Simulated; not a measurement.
# Lu4Ru4B8, a composed functional: a self-consistent calculation at fixed positions

Program: an electronic-structure code (development build), plane waves with its own PAW datasets. The cell is strained, with displaced atoms. It was generated, and needn't be a real material.

## Input

Lengths are in Å, energies in eV and positions fractional. Keys for the starting density, mixing and convergence are left out.

```yaml
crystal:
  lattice:
    - [5.756325, 0.005705, -0.004759]
    - [0.005135, 5.200485, 0.000714]
    - [-0.005148, 0.000858, 6.209552]
  atoms:
    - { symbol: Lu, position: [0.016226, 0.252735, 0.165179] }
    - { symbol: Lu, position: [0.495586, 0.744202, 0.662678] }
    - { symbol: Lu, position: [0.508848, 0.255042, 0.333328] }
    - { symbol: Lu, position: [0.985954, 0.754296, 0.84601] }
    - { symbol: Ru, position: [0.190436, 0.248372, 0.677439] }
    - { symbol: Ru, position: [0.316384, 0.76005, 0.18572] }
    - { symbol: Ru, position: [0.685529, 0.24558, 0.817697] }
    - { symbol: Ru, position: [0.828693, 0.750307, 0.317314] }
    - { symbol: B, position: [0.36109, 0.081278, 0.959529] }
    - { symbol: B, position: [0.145878, 0.916836, 0.470121] }
    - { symbol: B, position: [0.861018, 0.415236, 0.534541] }
    - { symbol: B, position: [0.639486, 0.591129, 0.042953] }
    - { symbol: B, position: [0.650014, 0.913407, 0.036416] }
    - { symbol: B, position: [0.868917, 0.07821, 0.530646] }
    - { symbol: B, position: [0.132602, 0.579705, 0.464913] }
    - { symbol: B, position: [0.353772, 0.415599, 0.971572] }
kpoints:
  mp_grid: { grid: [3, 4, 3], shift: [0.5, 0.0, 0.0] }
magnetization:
  spin_polarized: false
scf:
  occupations: { method: cold, width: 0.0119 }
  lower_state_search: "off"
hamiltonian:
  pseudopotentials: { kind: paw }
  xc: { exchange: rpw86, correlation: pbe }
basis:
  ecutwfc: 420
```

## Result

- Free energy: -84173.2049 eV per cell, -5260.8253 eV per atom (its zero depends on the PAW datasets)
- Energy extrapolated to zero smearing: -84173.2051 eV per cell
- Valence electrons: 188
- k-points at the start of the run: 19
- Spin: not polarised

Electrons near each atom are the smooth valence density's integral over a sphere (radii in Å: Lu 1.40, Ru 1.40, B 1.15). The spheres may overlap, only waves up to 11 Å⁻¹ are summed, and the values aren't ionic charges.

| Atom | Electrons |
|---|---|
| Lu 1 | 23.24 |
| Lu 2 | 23.18 |
| Lu 3 | 23.20 |
| Lu 4 | 23.21 |
| Ru 5 | 15.58 |
| Ru 6 | 15.57 |
| Ru 7 | 15.50 |
| Ru 8 | 15.64 |
| B 9 | 3.27 |
| B 10 | 3.33 |
| B 11 | 3.28 |
| B 12 | 3.30 |
| B 13 | 3.33 |
| B 14 | 3.28 |
| B 15 | 3.32 |
| B 16 | 3.22 |

Long-wave Fourier components of the smooth valence density, as its integral over the cell times exp(-iG·r), in electrons:

| h k l | d, Å | Re | Im |
|---|---|---|---|
| 0 0 1 | 6.210 | 0.53 | -1.62 |
| 1 0 0 | 5.756 | 0.71 | -0.35 |
| 0 1 0 | 5.200 | 0.20 | 0.11 |
| 1 0 -1 | 4.225 | 26.0 | 2.17 |
| 1 0 1 | 4.218 | 21.8 | -0.92 |
| 0 1 1 | 3.987 | -21.3 | 1.57 |
| 0 1 -1 | 3.986 | 23.7 | 0.41 |
| 1 1 0 | 3.863 | -0.99 | 0.68 |
| 1 -1 0 | 3.855 | 3.22 | -1.44 |
| 1 1 -1 | 3.281 | 7.18 | 0.98 |
| 1 1 1 | 3.279 | 7.83 | 1.68 |
| 1 -1 -1 | 3.277 | -7.20 | -2.27 |
| 1 -1 1 | 3.273 | -10.4 | 0.32 |
| 0 0 2 | 3.105 | -46.9 | 0.28 |

This state isn't known to be the ground state.
